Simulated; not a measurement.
# K15F16, PBE: a self-consistent calculation at fixed positions

Program: an electronic-structure code (development build), plane waves with its own PAW datasets. The cell is a crystal's, with a point defect. It was generated, and needn't be a real material.

## Input

Lengths are in Å, energies in eV and positions fractional. Keys for the starting density, mixing and convergence are left out.

```yaml
crystal:
  lattice:
    - [-5.33273688, 5.33273688, 5.33273688]
    - [5.33273688, -5.33273688, 5.33273688]
    - [5.33273688, 5.33273688, -5.33273688]
  atoms:
    - { symbol: K, position: [0.0, 0.25, 0.75] }
    - { symbol: K, position: [0.0, 0.5, 0.5] }
    - { symbol: K, position: [0.0, 0.75, 0.25] }
    - { symbol: K, position: [0.25, 0.0, 0.75] }
    - { symbol: K, position: [0.25, 0.25, 0.5] }
    - { symbol: K, position: [0.25, 0.5, 0.25] }
    - { symbol: K, position: [0.25, 0.75, 0.0] }
    - { symbol: K, position: [0.5, 0.0, 0.5] }
    - { symbol: K, position: [0.5, 0.25, 0.25] }
    - { symbol: K, position: [0.5, 0.5, 0.0] }
    - { symbol: K, position: [0.5, 0.75, 0.75] }
    - { symbol: K, position: [0.75, 0.0, 0.25] }
    - { symbol: K, position: [0.75, 0.25, 0.0] }
    - { symbol: K, position: [0.75, 0.5, 0.75] }
    - { symbol: K, position: [0.75, 0.75, 0.5] }
    - { symbol: F, position: [0.5, 0.5, 0.5] }
    - { symbol: F, position: [0.5, 0.75, 0.25] }
    - { symbol: F, position: [0.5, 0.0, 0.0] }
    - { symbol: F, position: [0.5, 0.25, 0.75] }
    - { symbol: F, position: [0.75, 0.5, 0.25] }
    - { symbol: F, position: [0.75, 0.75, 0.0], spin: 0.1667 }
    - { symbol: F, position: [0.75, 0.0, 0.75], spin: 0.1667 }
    - { symbol: F, position: [0.75, 0.25, 0.5] }
    - { symbol: F, position: [0.0, 0.5, 0.0] }
    - { symbol: F, position: [0.0, 0.75, 0.75], spin: 0.1667 }
    - { symbol: F, position: [0.0, 0.0, 0.5] }
    - { symbol: F, position: [0.0, 0.25, 0.25], spin: 0.1667 }
    - { symbol: F, position: [0.25, 0.5, 0.75] }
    - { symbol: F, position: [0.25, 0.75, 0.5] }
    - { symbol: F, position: [0.25, 0.0, 0.25], spin: 0.1667 }
    - { symbol: F, position: [0.25, 0.25, 0.0], spin: 0.1667 }
kpoints:
  mp_grid: { grid: [3, 3, 3], shift: [0.5, 0.5, 0.5] }
magnetization:
  spin_polarized: true
scf:
  occupations: { method: gaussian, width: 0.0136 }
hamiltonian:
  pseudopotentials: { kind: paw }
  xc: pbe
basis:
  ecutwfc: 420
```

## Result

- Free energy: -36036.9185 eV per cell, -1162.4812 eV per atom (its zero depends on the PAW datasets)
- Energy extrapolated to zero smearing: -36036.9170 eV per cell
- Valence electrons: 247
- k-points at the start of the run: 4
- Spin: collinear

Electrons near each atom are the smooth valence density's integral over a sphere (radii in Å: K 1.40, F 0.96). The spheres may overlap, only waves up to 11 Å⁻¹ are summed, and the values aren't ionic charges. The spin moments are the program's own, from other spheres that don't overlap.

| Atom | Electrons | Spin moment, μB |
|---|---|---|
| K 1 | 7.87 | 0.00 |
| K 2 | 7.87 | 0.00 |
| K 3 | 7.87 | 0.00 |
| K 4 | 7.87 | 0.00 |
| K 5 | 7.87 | 0.00 |
| K 6 | 7.87 | 0.00 |
| K 7 | 7.87 | 0.00 |
| K 8 | 7.87 | 0.00 |
| K 9 | 7.87 | 0.00 |
| K 10 | 7.87 | 0.00 |
| K 11 | 7.87 | 0.00 |
| K 12 | 7.87 | 0.00 |
| K 13 | 7.87 | 0.00 |
| K 14 | 7.87 | 0.00 |
| K 15 | 7.87 | 0.00 |
| F 16 | 6.69 | 0.01 |
| F 17 | 6.69 | 0.01 |
| F 18 | 6.69 | 0.01 |
| F 19 | 6.69 | 0.01 |
| F 20 | 6.69 | 0.01 |
| F 21 | 6.63 | 0.15 |
| F 22 | 6.63 | 0.15 |
| F 23 | 6.69 | 0.01 |
| F 24 | 6.69 | 0.01 |
| F 25 | 6.63 | 0.15 |
| F 26 | 6.69 | 0.01 |
| F 27 | 6.63 | 0.15 |
| F 28 | 6.69 | 0.01 |
| F 29 | 6.69 | 0.01 |
| F 30 | 6.63 | 0.15 |
| F 31 | 6.63 | 0.15 |

Long-wave Fourier components of the smooth valence density, as its integral over the cell times exp(-iG·r), in electrons:

| h k l | d, Å | Re | Im |
|---|---|---|---|
| 0 0 1 | 7.542 | -7.89 | 0.00 |
| 0 1 0 | 7.542 | -7.89 | 0.00 |
| 0 1 -1 | 7.542 | -7.89 | 0.00 |
| 1 0 0 | 7.542 | -7.89 | 0.00 |
| 1 0 -1 | 7.542 | -7.89 | 0.00 |
| 1 -1 0 | 7.542 | -7.89 | 0.00 |
| 1 1 -1 | 5.333 | -7.22 | 0.00 |
| 1 -1 1 | 5.333 | -7.22 | 0.00 |
| 1 -1 -1 | 5.333 | -7.22 | 0.00 |
| 0 1 1 | 4.354 | -6.41 | 0.00 |
| 0 1 -2 | 4.354 | -6.41 | 0.00 |
| 0 2 -1 | 4.354 | -6.41 | 0.00 |
| 1 0 1 | 4.354 | -6.41 | 0.00 |
| 1 0 -2 | 4.354 | -6.41 | 0.00 |

This state isn't known to be the ground state.
